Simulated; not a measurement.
# Se2Bi2Cl2O4, r2SCAN: a self-consistent calculation at fixed positions

Program: an electronic-structure code (development build), plane waves with its own PAW datasets. The cell is a slab in vacuum. It was generated, and needn't be a real material.

## Input

Lengths are in Å, energies in eV and positions fractional. Keys for the starting density, mixing and convergence are left out.

```yaml
crystal:
  lattice:
    - [7.997467, 0.0, 0.0]
    - [1.942344, -6.23824, 0.0]
    - [0.0, 0.0, 20.46877171]
  atoms:
    - { symbol: Se, position: [0.590222, 0.710067, 0.47013621] }
    - { symbol: Se, position: [0.220711, 0.234948, 0.41526674] }
    - { symbol: Bi, position: [0.724588, 0.187806, 0.41614663] }
    - { symbol: Bi, position: [0.071089, 0.738572, 0.48250805] }
    - { symbol: Cl, position: [0.407142, 0.37819, 0.54185391] }
    - { symbol: Cl, position: [0.910205, 0.380609, 0.53534915] }
    - { symbol: O, position: [0.772899, 0.912308, 0.4927911] }
    - { symbol: O, position: [0.266823, 0.908531, 0.4870476] }
    - { symbol: O, position: [0.538025, 0.818435, 0.57720251] }
    - { symbol: O, position: [0.041961, 0.835404, 0.58473327] }
kpoints:
  mp_grid: { grid: [3, 3, 1], shift: [0.5, 0.5, 0.0] }
magnetization:
  spin_polarized: false
scf:
  occupations: { method: cold, width: 0.2128 }
  lower_state_search: "off"
hamiltonian:
  pseudopotentials: { kind: paw }
  xc: r2scan
efield:
  axis: 3
  dipole_correction: true
basis:
  ecutwfc: 500
```

## Result

- Free energy: -40201.3401 eV per cell, -4020.1340 eV per atom (its zero depends on the PAW datasets)
- Energy extrapolated to zero smearing: -40201.3424 eV per cell
- Valence electrons: 100
- k-points at the start of the run: 5
- Spin: not polarised

Electrons near each atom are the smooth valence density's integral over a sphere (radii in Å: Se 1.40, Bi 1.40, Cl 1.28, O 0.95). The spheres may overlap, only waves up to 11 Å⁻¹ are summed, and the values aren't ionic charges.

| Atom | Electrons |
|---|---|
| Se 1 | 14.39 |
| Se 2 | 14.51 |
| Bi 3 | 12.48 |
| Bi 4 | 12.65 |
| Cl 5 | 5.97 |
| Cl 6 | 5.99 |
| O 7 | 5.43 |
| O 8 | 5.36 |
| O 9 | 5.13 |
| O 10 | 5.29 |

Long-wave Fourier components of the smooth valence density, as its integral over the cell times exp(-iG·r), in electrons:

| h k l | d, Å | Re | Im |
|---|---|---|---|
| 0 0 1 | 20.469 | -92.2 | -11.3 |
| 0 0 2 | 10.234 | 71.6 | 19.2 |
| 1 0 0 | 7.636 | 0.31 | 0.10 |
| 1 0 1 | 7.154 | -0.37 | 0.33 |
| 1 0 -1 | 7.154 | -0.03 | -1.13 |
| 0 0 3 | 6.823 | -44.6 | -21.8 |
| 0 1 0 | 6.238 | 7.83 | 7.99 |
| 1 0 2 | 6.120 | 0.21 | -0.11 |
| 1 0 -2 | 6.120 | -0.25 | 2.54 |
| 0 1 1 | 5.967 | -18.1 | -12.6 |
| 0 1 -1 | 5.967 | 4.93 | -7.74 |
| 1 1 0 | 5.739 | -2.68 | -0.06 |
| 1 1 1 | 5.526 | 1.82 | 2.87 |
| 1 1 -1 | 5.526 | 2.85 | -2.19 |

This state isn't known to be the ground state.
